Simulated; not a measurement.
# S2O8Co2, RPBE: a self-consistent calculation at fixed positions

Program: an electronic-structure code (development build), plane waves with its own PAW datasets. The cell is strained, with displaced atoms. It was generated, and needn't be a real material.

## Input

Lengths are in Å, energies in eV and positions fractional. Keys for the starting density, mixing and convergence are left out.

```yaml
crystal:
  lattice:
    - [8.681545, 0.292096, 0.164455]
    - [0.225726, 6.435857, 0.037566]
    - [-0.440647, 0.008628, 4.611424]
  atoms:
    - { symbol: S, position: [0.323659, 0.249585, 0.983874] }
    - { symbol: S, position: [0.685827, 0.747762, 0.02862] }
    - { symbol: O, position: [0.38337, 0.260005, 0.698527] }
    - { symbol: O, position: [0.623375, 0.750176, 0.291903] }
    - { symbol: Co, position: [0.996627, 0.000433, 0.997889] }
    - { symbol: Co, position: [0.000127, 0.502988, 0.001952] }
    - { symbol: O, position: [0.153081, 0.251404, 0.927257] }
    - { symbol: O, position: [0.851192, 0.756046, 0.081118] }
    - { symbol: O, position: [0.379074, 0.075131, 0.10925] }
    - { symbol: O, position: [0.619021, 0.567047, 0.882086] }
    - { symbol: O, position: [0.620714, 0.930924, 0.886227] }
    - { symbol: O, position: [0.380584, 0.427713, 0.114032] }
kpoints:
  mp_grid: { grid: [2, 3, 4], shift: [0.0, 0.0, 0.5] }
magnetization:
  spin_polarized: false
scf:
  occupations: { method: fermi_dirac }
  lower_state_search: "off"
hamiltonian:
  pseudopotentials: { kind: paw }
  xc: rpbe
basis:
  ecutwfc: 420
```

## Result

- Free energy: -16607.6077 eV per cell, -1383.9673 eV per atom (its zero depends on the PAW datasets)
- Energy extrapolated to zero smearing: -16607.1319 eV per cell
- Valence electrons: 94
- k-points at the start of the run: 12
- Spin: not polarised

Electrons near each atom are the smooth valence density's integral over a sphere (radii in Å: S 1.32, O 0.95, Co 1.39). The spheres may overlap, only waves up to 11 Å⁻¹ are summed, and the values aren't ionic charges.

| Atom | Electrons |
|---|---|
| S 1 | 11.66 |
| S 2 | 11.30 |
| O 3 | 5.84 |
| O 4 | 6.01 |
| Co 5 | 15.83 |
| Co 6 | 16.01 |
| O 7 | 5.93 |
| O 8 | 6.00 |
| O 9 | 6.15 |
| O 10 | 5.80 |
| O 11 | 5.94 |
| O 12 | 5.95 |

Long-wave Fourier components of the smooth valence density, as the integral over the cell of the density times exp(-iG·r), in electrons:

| h k l | d, Å | Re | Im |
|---|---|---|---|
| 1 0 0 | 8.642 | 8.79 | 0.52 |
| 0 1 0 | 6.424 | -0.32 | -0.11 |
| 1 1 0 | 5.336 | -30.2 | 1.70 |
| 1 -1 0 | 4.993 | 30.4 | -0.22 |
| 0 0 1 | 4.619 | 59.0 | -0.42 |
| 2 0 0 | 4.321 | 22.6 | 0.91 |
| 1 0 -1 | 4.210 | 19.5 | 0.46 |
| 1 0 1 | 3.950 | 23.6 | -0.13 |
| 0 1 1 | 3.767 | 9.78 | -0.03 |
| 0 1 -1 | 3.733 | -9.05 | 0.04 |
| 2 1 0 | 3.706 | 13.3 | 0.33 |
| 1 1 -1 | 3.562 | -14.1 | -0.41 |
| 1 -1 -1 | 3.482 | 13.9 | 0.15 |
| 2 -1 0 | 3.476 | -13.2 | 0.71 |

This state isn't known to be the ground state. Spin polarisation was switched off, and a magnetic state may lie much lower.
